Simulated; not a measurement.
# AgMn3N, a composed functional: a self-consistent calculation at fixed positions

Program: an electronic-structure code (development build), plane waves with its own PAW datasets. The cell is a known structure type with other elements put in, then strained and with its atoms displaced. It was generated, and needn't be a real material.

## Input

Lengths are in Å, energies in eV and positions fractional. Keys for the starting density, mixing and convergence are left out.

```yaml
crystal:
  lattice:
    - [4.032494, 0.041623, 0.079261]
    - [0.041623, 4.13976, -0.066793]
    - [0.079261, -0.066793, 4.090916]
  atoms:
    - { symbol: Ag, position: [0.027539, 0.996542, 0.002704] }
    - { symbol: Mn, position: [0.018995, 0.48166, 0.495863] }
    - { symbol: Mn, position: [0.487808, 0.028864, 0.489067] }
    - { symbol: Mn, position: [0.496495, 0.501854, 0.012816] }
    - { symbol: "N", position: [0.4942, 0.489111, 0.481492] }
kpoints:
  mp_grid: { grid: [5, 4, 5], shift: [0.5, 0.0, 0.5] }
magnetization:
  spin_polarized: false
scf:
  occupations: { method: cold, width: 0.0115 }
  lower_state_search: "off"
hamiltonian:
  pseudopotentials: { kind: paw }
  xc: { exchange: { pbe: 0.79, b88: 0.21 }, correlation: lda }
basis:
  ecutwfc: 420
```

## Result

- Free energy: -19816.4504 eV per cell, -3963.2901 eV per atom (its zero depends on the PAW datasets)
- Energy extrapolated to zero smearing: -19816.4504 eV per cell
- Valence electrons: 69
- k-points at the start of the run: 51
- Spin: not polarised

Electrons near each atom are the smooth valence density's integral over a sphere (radii in Å: Ag 1.40, Mn 1.40, N 1.02). The spheres may overlap, only waves up to 11 Å⁻¹ are summed, and the values aren't ionic charges.

| Atom | Electrons |
|---|---|
| Ag 1 | 18.17 |
| Mn 2 | 14.65 |
| Mn 3 | 14.60 |
| Mn 4 | 14.60 |
| N 5 | 5.04 |

Long-wave Fourier components of the smooth valence density, as its integral over the cell times exp(-iG·r), in electrons:

| h k l | d, Å | Re | Im |
|---|---|---|---|
| 0 1 0 | 4.137 | -1.15 | -3.44 |
| 0 0 1 | 4.087 | -1.01 | -2.87 |
| 1 0 0 | 4.029 | -1.30 | -5.39 |
| 0 1 -1 | 2.957 | 5.78 | 3.11 |
| 1 0 1 | 2.928 | 5.13 | 1.25 |
| 1 1 0 | 2.918 | 5.32 | -0.26 |
| 0 1 1 | 2.861 | 5.28 | 4.22 |
| 1 -1 0 | 2.856 | 5.68 | -2.36 |
| 1 0 -1 | 2.814 | 5.22 | -1.62 |
| 1 -1 1 | 2.399 | 33.4 | -1.82 |
| 1 1 1 | 2.381 | 33.9 | -3.10 |
| 1 1 -1 | 2.369 | 33.6 | -2.33 |
| 1 -1 -1 | 2.287 | 32.2 | -0.97 |
| 0 2 0 | 2.069 | 33.5 | -0.54 |

This state isn't known to be the ground state.
